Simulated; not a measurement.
# TbPdGe5, a composed functional: a self-consistent calculation at fixed positions

Program: an electronic-structure code (development build), plane waves with its own PAW datasets. The cell is a known structure type with other elements put in, then strained and with its atoms displaced. It was generated, and needn't be a real material.

## Input

Lengths are in Å, energies in eV and positions fractional. Keys for the starting density, mixing and convergence are left out.

```yaml
crystal:
  lattice:
    - [4.105815, 0.121598, -0.095368]
    - [0.121598, 4.217237, -0.056156]
    - [-0.154186, -0.090789, 6.765642]
  atoms:
    - { symbol: Tb, position: [0.966429, 0.996316, 0.993508] }
    - { symbol: Pd, position: [0.97405, 0.034561, 0.533782] }
    - { symbol: Ge, position: [0.51253, 0.497337, 0.993731] }
    - { symbol: Ge, position: [0.98842, 0.48615, 0.312977] }
    - { symbol: Ge, position: [0.504216, 0.019119, 0.305779] }
    - { symbol: Ge, position: [0.996471, 0.530538, 0.683708] }
    - { symbol: Ge, position: [0.497701, 0.985569, 0.69749] }
kpoints:
  mp_grid: { grid: [5, 4, 3], shift: [0.5, 0.5, 0.0] }
magnetization:
  spin_polarized: false
scf:
  occupations: { method: gaussian, width: 0.0213 }
  lower_state_search: "off"
hamiltonian:
  pseudopotentials: { kind: paw }
  xc: { exchange: { rpw86: 0.56, pbe: 0.44 }, correlation: lyp }
basis:
  ecutwfc: 420
```

## Result

- Free energy: -38521.8593 eV per cell, -5503.1228 eV per atom (its zero depends on the PAW datasets)
- Energy extrapolated to zero smearing: -38521.8573 eV per cell
- Valence electrons: 107
- k-points at the start of the run: 30
- Spin: not polarised

Electrons near each atom are the smooth valence density's integral over a sphere (radii in Å: Tb 1.40, Pd 1.40, Ge 1.40). The spheres may overlap, only waves up to 11 Å⁻¹ are summed, and the values aren't ionic charges.

| Atom | Electrons |
|---|---|
| Tb 1 | 17.16 |
| Pd 2 | 18.04 |
| Ge 3 | 12.98 |
| Ge 4 | 13.13 |
| Ge 5 | 13.10 |
| Ge 6 | 13.40 |
| Ge 7 | 13.38 |

Long-wave Fourier components of the smooth valence density, as its integral over the cell times exp(-iG·r), in electrons:

| h k l | d, Å | Re | Im |
|---|---|---|---|
| 0 0 1 | 6.759 | -4.92 | 4.63 |
| 0 1 0 | 4.211 | 17.1 | -2.07 |
| 1 0 0 | 4.098 | 16.5 | 7.37 |
| 0 1 -1 | 3.614 | -4.53 | -0.62 |
| 1 0 -1 | 3.576 | -12.0 | -1.63 |
| 0 1 1 | 3.535 | -12.9 | 5.73 |
| 1 0 1 | 3.436 | -11.2 | 3.73 |
| 0 0 2 | 3.379 | 4.21 | -3.32 |
| 1 1 0 | 3.025 | -5.72 | 2.03 |
| 1 -1 0 | 2.856 | -6.75 | 3.35 |
| 1 1 -1 | 2.815 | 23.3 | -0.74 |
| 1 1 1 | 2.710 | 21.6 | 5.32 |
| 0 1 -2 | 2.668 | 7.17 | 1.25 |
| 1 0 -2 | 2.666 | 12.5 | 8.55 |

This state isn't known to be the ground state.
